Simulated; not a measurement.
# Ta5Sr2O9, r2SCAN: a self-consistent calculation at fixed positions

Program: an electronic-structure code (development build), plane waves with its own PAW datasets. The cell is a known structure type with other elements put in, then strained and with its atoms displaced. It was generated, and needn't be a real material.

## Input

Lengths are in Å, energies in eV and positions fractional. Keys for the starting density, mixing and convergence are left out.

```yaml
crystal:
  lattice:
    - [4.123111, -0.128376, 0.058564]
    - [-0.128376, 4.183132, 0.029442]
    - [0.170295, 0.085614, 11.941214]
  atoms:
    - { symbol: Ta, position: [0.987262, 0.511561, 0.499276] }
    - { symbol: Ta, position: [0.483778, 0.999928, 0.502663] }
    - { symbol: Ta, position: [0.514015, 0.498559, 0.329886] }
    - { symbol: Ta, position: [0.48531, 0.508472, 0.668985] }
    - { symbol: Ta, position: [0.476816, 0.505325, 0.003769] }
    - { symbol: Sr, position: [0.027131, 0.015064, 0.165557] }
    - { symbol: Sr, position: [0.990711, 0.003127, 0.832635] }
    - { symbol: O, position: [0.494445, 0.98916, 0.996333] }
    - { symbol: O, position: [0.998384, 0.494065, 0.990805] }
    - { symbol: O, position: [0.491383, 0.496339, 0.162586] }
    - { symbol: O, position: [0.475592, 0.507905, 0.835444] }
    - { symbol: O, position: [0.495385, 0.996837, 0.326579] }
    - { symbol: O, position: [0.996018, 0.47307, 0.327617] }
    - { symbol: O, position: [0.508113, 0.981311, 0.671232] }
    - { symbol: O, position: [0.011802, 0.504357, 0.673976] }
    - { symbol: O, position: [0.997005, 0.99285, 0.496782] }
kpoints:
  mp_grid: { grid: [5, 4, 2], shift: [0.0, 0.5, 0.0] }
magnetization:
  spin_polarized: false
scf:
  occupations: { method: gaussian, width: 0.0143 }
  lower_state_search: "off"
hamiltonian:
  pseudopotentials: { kind: paw }
  xc: r2scan
basis:
  ecutwfc: 500
```

## Result

- Free energy: -61969.1001 eV per cell, -3873.0688 eV per atom (its zero depends on the PAW datasets)
- Energy extrapolated to zero smearing: -61969.1001 eV per cell
- Valence electrons: 139
- k-points at the start of the run: 20
- Spin: not polarised

Electrons near each atom are the smooth valence density's integral over a sphere (radii in Å: Ta 1.40, Sr 1.40, O 0.95). The spheres may overlap, only waves up to 11 Å⁻¹ are summed, and the values aren't ionic charges.

| Atom | Electrons |
|---|---|
| Ta 1 | 11.77 |
| Ta 2 | 11.81 |
| Ta 3 | 11.73 |
| Ta 4 | 11.85 |
| Ta 5 | 11.81 |
| Sr 6 | 7.99 |
| Sr 7 | 7.98 |
| O 8 | 5.75 |
| O 9 | 5.77 |
| O 10 | 5.86 |
| O 11 | 5.82 |
| O 12 | 5.81 |
| O 13 | 5.85 |
| O 14 | 5.86 |
| O 15 | 5.85 |
| O 16 | 5.91 |

Long-wave Fourier components of the smooth valence density, as its integral over the cell times exp(-iG·r), in electrons:

| h k l | d, Å | Re | Im |
|---|---|---|---|
| 0 0 1 | 11.937 | -14.0 | 0.28 |
| 0 0 2 | 5.968 | 12.0 | 0.20 |
| 0 1 0 | 4.177 | -19.4 | 1.13 |
| 1 0 0 | 4.116 | -19.2 | -3.47 |
| 0 0 3 | 3.979 | 11.0 | 0.52 |
| 0 1 1 | 3.962 | -6.72 | -0.91 |
| 1 0 1 | 3.926 | -3.38 | -1.79 |
| 0 1 -1 | 3.923 | -1.70 | -0.86 |
| 1 0 -1 | 3.857 | -4.68 | -2.32 |
| 0 1 2 | 3.447 | 5.19 | 1.18 |
| 1 0 2 | 3.435 | 2.19 | 1.06 |
| 0 1 -2 | 3.397 | 3.36 | 1.36 |
| 1 0 -2 | 3.343 | 6.04 | -1.90 |
| 1 -1 0 | 3.027 | 2.35 | 2.65 |

This state isn't known to be the ground state.
